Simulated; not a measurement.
# F6Rb2KCr, a composed functional: a self-consistent calculation at fixed positions

Program: an electronic-structure code (development build), plane waves with its own PAW datasets. The cell is strained, with displaced atoms. It was generated, and needn't be a real material.

## Input

Lengths are in Å, energies in eV and positions fractional. Keys for the starting density, mixing and convergence are left out.

```yaml
crystal:
  lattice:
    - [0.181492, 4.450554, 4.478257]
    - [4.508019, 0.072329, 4.58742]
    - [4.500996, 4.552694, 0.079352]
  atoms:
    - { symbol: F, position: [0.765908, 0.229616, 0.209344] }
    - { symbol: F, position: [0.218205, 0.768565, 0.257843] }
    - { symbol: F, position: [0.23018, 0.759035, 0.801273] }
    - { symbol: F, position: [0.827771, 0.203406, 0.775794] }
    - { symbol: F, position: [0.230394, 0.206369, 0.749114] }
    - { symbol: F, position: [0.77553, 0.751211, 0.256687] }
    - { symbol: Rb, position: [0.243353, 0.248979, 0.226452] }
    - { symbol: Rb, position: [0.789265, 0.730467, 0.758056] }
    - { symbol: K, position: [0.47561, 0.475153, 0.511201] }
    - { symbol: Cr, position: [0.014321, 0.017352, 0.975088] }
kpoints:
  mp_grid: { grid: [4, 4, 4], shift: [0.0, 0.5, 0.5] }
magnetization:
  spin_polarized: false
scf:
  occupations: { method: fermi_dirac }
  lower_state_search: "off"
hamiltonian:
  pseudopotentials: { kind: paw }
  xc: { exchange: pbe, correlation: lyp }
basis:
  ecutwfc: 420
```

## Result

- Free energy: -16316.8086 eV per cell, -1631.6809 eV per atom (its zero depends on the PAW datasets)
- Energy extrapolated to zero smearing: -16316.6032 eV per cell
- Valence electrons: 83
- k-points at the start of the run: 32
- Spin: not polarised

Electrons near each atom are the smooth valence density's integral over a sphere (radii in Å: F 0.96, Rb 1.40, K 1.40, Cr 1.40). The spheres may overlap, only waves up to 11 Å⁻¹ are summed, and the values aren't ionic charges.

| Atom | Electrons |
|---|---|
| F 1 | 6.70 |
| F 2 | 6.68 |
| F 3 | 6.70 |
| F 4 | 6.76 |
| F 5 | 6.74 |
| F 6 | 6.65 |
| Rb 7 | 7.43 |
| Rb 8 | 7.43 |
| K 9 | 7.99 |
| Cr 10 | 14.36 |

Long-wave Fourier components of the smooth valence density, as its integral over the cell times exp(-iG·r), in electrons:

| h k l | d, Å | Re | Im |
|---|---|---|---|
| 1 1 1 | 5.275 | 12.4 | -2.18 |
| 0 1 0 | 5.160 | 9.52 | -1.69 |
| 0 0 1 | 5.151 | 9.90 | 1.98 |
| 1 0 0 | 4.994 | 14.1 | -2.93 |
| 1 1 0 | 4.490 | 18.4 | -1.23 |
| 1 0 1 | 4.463 | 19.9 | 4.07 |
| 0 1 1 | 4.408 | 19.0 | 0.90 |
| 1 2 1 | 3.215 | 14.0 | -2.44 |
| 1 1 2 | 3.200 | 13.9 | 6.44 |
| 0 1 -1 | 3.178 | 12.4 | -4.22 |
| 2 1 1 | 3.153 | 14.4 | 2.43 |
| 1 0 -1 | 3.081 | 12.0 | -3.31 |
| 1 -1 0 | 3.076 | 13.7 | -0.50 |
| 2 2 1 | 2.738 | 6.66 | -6.41 |

This state isn't known to be the ground state.
